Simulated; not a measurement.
# W4Mg4, PBE: a self-consistent calculation at fixed positions

Program: an electronic-structure code (development build), plane waves with its own PAW datasets. The cell is strained, with displaced atoms. It was generated, and needn't be a real material.

## Input

Lengths are in Å, energies in eV and positions fractional. Keys for the starting density, mixing and convergence are left out.

```yaml
crystal:
  lattice:
    - [4.464278, -0.103708, -4.721964]
    - [-0.123178, 5.426416, 0.002846]
    - [4.567984, -0.099993, 4.768584]
  atoms:
    - { symbol: W, position: [0.404658, 0.192461, 0.622712] }
    - { symbol: W, position: [0.847244, 0.146279, 0.120781] }
    - { symbol: W, position: [0.117434, 0.811386, 0.906241] }
    - { symbol: W, position: [0.669571, 0.84873, 0.377425] }
    - { symbol: Mg, position: [0.116728, 0.736651, 0.339177] }
    - { symbol: Mg, position: [0.625705, 0.675413, 0.881724] }
    - { symbol: Mg, position: [0.384453, 0.317235, 0.162331] }
    - { symbol: Mg, position: [0.864231, 0.341425, 0.626707] }
kpoints:
  mp_grid: { grid: [3, 4, 3], shift: [0.0, 0.0, 0.5] }
magnetization:
  spin_polarized: false
scf:
  occupations: { method: fermi_dirac }
  lower_state_search: "off"
hamiltonian:
  pseudopotentials: { kind: paw }
  xc: pbe
basis:
  ecutwfc: 420
```

## Result

- Free energy: -49219.1681 eV per cell, -6152.3960 eV per atom (its zero depends on the PAW datasets)
- Energy extrapolated to zero smearing: -49219.0062 eV per cell
- Valence electrons: 96
- k-points at the start of the run: 19
- Spin: not polarised

Electrons near each atom are the smooth valence density's integral over a sphere (radii in Å: W 1.40, Mg 1.40). The spheres may overlap, only waves up to 11 Å⁻¹ are summed, and the values aren't ionic charges.

| Atom | Electrons |
|---|---|
| W 1 | 11.81 |
| W 2 | 11.97 |
| W 3 | 11.83 |
| W 4 | 11.96 |
| Mg 5 | 8.79 |
| Mg 6 | 8.75 |
| Mg 7 | 8.72 |
| Mg 8 | 8.74 |

Long-wave Fourier components of the smooth valence density, as its integral over the cell times exp(-iG·r), in electrons:

| h k l | d, Å | Re | Im |
|---|---|---|---|
| 0 0 1 | 6.593 | 1.75 | -4.40 |
| 1 0 0 | 6.487 | -0.42 | 6.71 |
| 0 1 0 | 5.422 | 8.87 | 1.32 |
| 1 0 -1 | 4.745 | 3.64 | 0.38 |
| 1 0 1 | 4.512 | 7.81 | -4.23 |
| 0 1 -1 | 4.255 | -2.25 | 10.7 |
| 1 -1 0 | 4.231 | 1.37 | -5.75 |
| 0 1 1 | 4.123 | 1.87 | -1.15 |
| 1 1 0 | 4.094 | 3.00 | 10.1 |
| 1 -1 -1 | 3.573 | -3.14 | 4.49 |
| 1 1 -1 | 3.568 | -0.08 | 2.13 |
| 1 -1 1 | 3.548 | 20.8 | -0.98 |
| 1 1 1 | 3.394 | 32.8 | -3.08 |
| 0 0 2 | 3.296 | -2.18 | -0.58 |

This state isn't known to be the ground state.
